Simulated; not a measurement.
# Tl4S6Hf2, a composed functional: a self-consistent calculation at fixed positions

Program: an electronic-structure code (development build), plane waves with its own PAW datasets. The cell is a crystal's, with a point defect. It was generated, and needn't be a real material.

## Input

Lengths are in Å, energies in eV and positions fractional. Keys for the starting density, mixing and convergence are left out.

```yaml
crystal:
  lattice:
    - [7.974076, 0.113147, -0.032138]
    - [0.053854, 3.763373, -0.047397]
    - [-1.385667, -0.147702, 10.50699]
  atoms:
    - { symbol: Tl, position: [0.060798, 0.226493, 0.66312] }
    - { symbol: S, position: [0.942949, 0.778758, 0.335454] }
    - { symbol: Tl, position: [0.755927, 0.271917, 0.988149] }
    - { symbol: Tl, position: [0.237407, 0.76, 0.990746] }
    - { symbol: Hf, position: [0.403332, 0.217728, 0.331247] }
    - { symbol: Hf, position: [0.607454, 0.752793, 0.657513] }
    - { symbol: S, position: [0.12781, 0.292398, 0.193288] }
    - { symbol: Tl, position: [0.890671, 0.743043, 0.814928] }
    - { symbol: S, position: [0.445887, 0.281695, 0.790759] }
    - { symbol: S, position: [0.560069, 0.74477, 0.203252] }
    - { symbol: S, position: [0.691012, 0.245411, 0.516465] }
    - { symbol: S, position: [0.326029, 0.749773, 0.496835] }
kpoints:
  mp_grid: { grid: [3, 5, 2], shift: [0.0, 0.5, 0.5] }
magnetization:
  spin_polarized: false
scf:
  occupations: { method: methfessel_paxton, width: 0.1269 }
  lower_state_search: "off"
hamiltonian:
  pseudopotentials: { kind: paw }
  xc: { exchange: r2scan, correlation: pbesol }
basis:
  ecutwfc: 500
```

## Result

- Free energy: -82839.1792 eV per cell, -6903.2649 eV per atom (its zero depends on the PAW datasets)
- Energy extrapolated to zero smearing: -82839.1782 eV per cell
- Valence electrons: 140
- k-points at the start of the run: 15
- Spin: not polarised

Electrons near each atom are the smooth valence density's integral over a sphere (radii in Å: Tl 1.40, S 1.32, Hf 1.40). The spheres may overlap, only waves up to 11 Å⁻¹ are summed, and the values aren't ionic charges.

| Atom | Electrons |
|---|---|
| Tl 1 | 11.21 |
| S 2 | 4.85 |
| Tl 3 | 11.22 |
| Tl 4 | 11.13 |
| Hf 5 | 23.65 |
| Hf 6 | 23.84 |
| S 7 | 5.21 |
| Tl 8 | 11.52 |
| S 9 | 5.27 |
| S 10 | 5.22 |
| S 11 | 5.43 |
| S 12 | 5.36 |

Long-wave Fourier components of the smooth valence density, as its integral over the cell times exp(-iG·r), in electrons:

| h k l | d, Å | Re | Im |
|---|---|---|---|
| 0 0 1 | 10.499 | -12.1 | 12.7 |
| 1 0 0 | 7.900 | -23.1 | 2.89 |
| 1 0 -1 | 6.763 | 45.3 | -9.37 |
| 1 0 1 | 5.941 | -6.71 | 11.4 |
| 0 0 2 | 5.249 | -16.4 | -0.44 |
| 1 0 -2 | 4.671 | -6.98 | 0.00 |
| 1 0 2 | 4.124 | 20.2 | 0.17 |
| 2 0 0 | 3.950 | 5.45 | 0.14 |
| 2 0 -1 | 3.872 | -44.5 | 2.99 |
| 0 1 0 | 3.761 | 3.49 | 0.62 |
| 0 1 -1 | 3.569 | 21.7 | 6.04 |
| 2 0 1 | 3.543 | 3.87 | 5.06 |
| 0 1 1 | 3.514 | -30.1 | 0.66 |
| 0 0 3 | 3.500 | 42.3 | 6.97 |

This state isn't known to be the ground state.
